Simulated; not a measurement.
# C3Mo2Sm2, PBE: a self-consistent calculation at fixed positions

Program: an electronic-structure code (development build), plane waves with its own PAW datasets. The cell is disordered. It was generated, and needn't be a real material.

## Input

Lengths are in Å, energies in eV and positions fractional. Keys for the starting density, mixing and convergence are left out.

```yaml
crystal:
  lattice:
    - [3.437704, -0.152531, 1.114226]
    - [0.10398, 5.855776, -0.367223]
    - [-2.495963, -0.025961, 4.607828]
  atoms:
    - { symbol: C, position: [0.799809, 0.062598, 0.839886] }
    - { symbol: C, position: [0.277217, 0.350901, 0.58333] }
    - { symbol: C, position: [0.37259, 0.073025, 0.649018] }
    - { symbol: Mo, position: [0.821692, 0.082647, 0.431219] }
    - { symbol: Mo, position: [0.513566, 0.68637, 0.520383] }
    - { symbol: Sm, position: [0.804685, 0.4279, 0.075815] }
    - { symbol: Sm, position: [0.318427, 0.847534, 0.008235] }
kpoints:
  mp_grid: { grid: [5, 3, 4], shift: [0.0, 0.5, 0.0] }
magnetization:
  spin_polarized: false
scf:
  occupations: { method: fermi_dirac }
  lower_state_search: "off"
hamiltonian:
  pseudopotentials: { kind: paw }
  xc: pbe
basis:
  ecutwfc: 420
```

## Result

- Free energy: -27139.4894 eV per cell, -3877.0699 eV per atom (its zero depends on the PAW datasets)
- Energy extrapolated to zero smearing: -27138.8852 eV per cell
- Valence electrons: 72
- k-points at the start of the run: 31
- Spin: not polarised

Electrons near each atom are the smooth valence density's integral over a sphere (radii in Å: C 1.06, Mo 1.40, Sm 1.40). The spheres may overlap, only waves up to 11 Å⁻¹ are summed, and the values aren't ionic charges.

| Atom | Electrons |
|---|---|
| C 1 | 3.81 |
| C 2 | 3.61 |
| C 3 | 3.98 |
| Mo 4 | 13.00 |
| Mo 5 | 12.63 |
| Sm 6 | 13.90 |
| Sm 7 | 14.13 |

Long-wave Fourier components of the smooth valence density, as its integral over the cell times exp(-iG·r), in electrons:

| h k l | d, Å | Re | Im |
|---|---|---|---|
| 0 1 0 | 5.845 | 5.63 | 4.47 |
| 0 0 1 | 5.138 | -0.61 | -2.57 |
| 0 1 -1 | 4.017 | -3.17 | -1.36 |
| 0 1 1 | 3.718 | -6.25 | 5.79 |
| 1 0 0 | 3.551 | -7.33 | 7.23 |
| 1 0 -1 | 3.213 | -1.69 | 1.03 |
| 1 -1 0 | 3.116 | -10.8 | 8.55 |
| 1 1 0 | 2.959 | 11.8 | -16.2 |
| 0 2 0 | 2.922 | 3.26 | 1.62 |
| 1 -1 -1 | 2.820 | -16.3 | -21.9 |
| 1 1 -1 | 2.811 | 3.52 | -7.25 |
| 1 0 1 | 2.697 | 10.6 | -6.79 |
| 0 2 -1 | 2.630 | 0.80 | 22.7 |
| 0 0 2 | 2.569 | 21.3 | -5.05 |

This state isn't known to be the ground state.
